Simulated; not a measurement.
# S2Ni2O2, PBE +U: a self-consistent calculation at fixed positions

Program: an electronic-structure code (development build), plane waves with its own PAW datasets. The cell is a known structure type with other elements put in, then strained and with its atoms displaced. It was generated, and needn't be a real material.

## Input

Lengths are in Å, energies in eV and positions fractional. Keys for the starting density, mixing and convergence are left out.

```yaml
crystal:
  lattice:
    - [3.445131, -0.025476, -0.016636]
    - [-0.025476, 3.322777, -0.039652]
    - [-0.03042, -0.072507, 6.213061]
  atoms:
    - { symbol: S, position: [0.246951, 0.246904, 0.167629] }
    - { symbol: S, position: [0.73255, 0.743792, 0.823601] }
    - { symbol: Ni, position: [0.256574, 0.260907, 0.637903] }
    - { symbol: Ni, position: [0.753009, 0.732302, 0.368721] }
    - { symbol: O, position: [0.748971, 0.241107, 0.005856] }
    - { symbol: O, position: [0.243856, 0.73662, 0.004097] }
kpoints:
  mp_grid: { grid: [5, 5, 3], shift: [0.5, 0.5, 0.5] }
magnetization:
  spin_polarized: true
scf:
  occupations: { method: fermi_dirac }
hamiltonian:
  pseudopotentials: { kind: paw }
  xc: pbe
  hubbard:
    projectors: all-electron-ortho-atomic
    sites: [{ species: Ni, l: d, u_eff: 1.65 }]
basis:
  ecutwfc: 420
```

## Result

- Free energy: -14606.1516 eV per cell, -2434.3586 eV per atom (its zero depends on the PAW datasets)
- Energy extrapolated to zero smearing: -14606.0942 eV per cell
- Valence electrons: 60
- k-points at the start of the run: 38
- Spin: collinear, with every site's spin moment under 0.01 μB

Electrons near each atom are the smooth valence density's integral over a sphere (radii in Å: S 1.32, Ni 1.38, O 0.95). The spheres may overlap, only waves up to 11 Å⁻¹ are summed, and the values aren't ionic charges.

| Atom | Electrons |
|---|---|
| S 1 | 5.46 |
| S 2 | 5.35 |
| Ni 3 | 17.20 |
| Ni 4 | 17.18 |
| O 5 | 5.64 |
| O 6 | 5.65 |

Long-wave Fourier components of the smooth valence density, as its integral over the cell times exp(-iG·r), in electrons:

| h k l | d, Å | Re | Im |
|---|---|---|---|
| 0 0 1 | 6.212 | -6.62 | 0.26 |
| 1 0 0 | 3.445 | -0.46 | 0.03 |
| 0 1 0 | 3.322 | -2.76 | -0.03 |
| 0 0 2 | 3.106 | 2.51 | -0.54 |
| 1 0 -1 | 3.025 | -15.9 | 0.37 |
| 1 0 1 | 3.000 | 16.3 | -1.46 |
| 0 1 -1 | 2.959 | -14.4 | -0.77 |
| 0 1 1 | 2.901 | 17.3 | -0.22 |
| 1 -1 0 | 2.410 | 19.6 | -0.81 |
| 1 1 0 | 2.373 | -19.4 | 0.62 |
| 1 0 -2 | 2.318 | 25.7 | 0.27 |
| 0 1 -2 | 2.296 | 25.4 | 1.45 |
| 1 0 2 | 2.295 | -24.9 | 1.45 |
| 1 -1 1 | 2.254 | -22.3 | 1.79 |

This state isn't known to be the ground state.
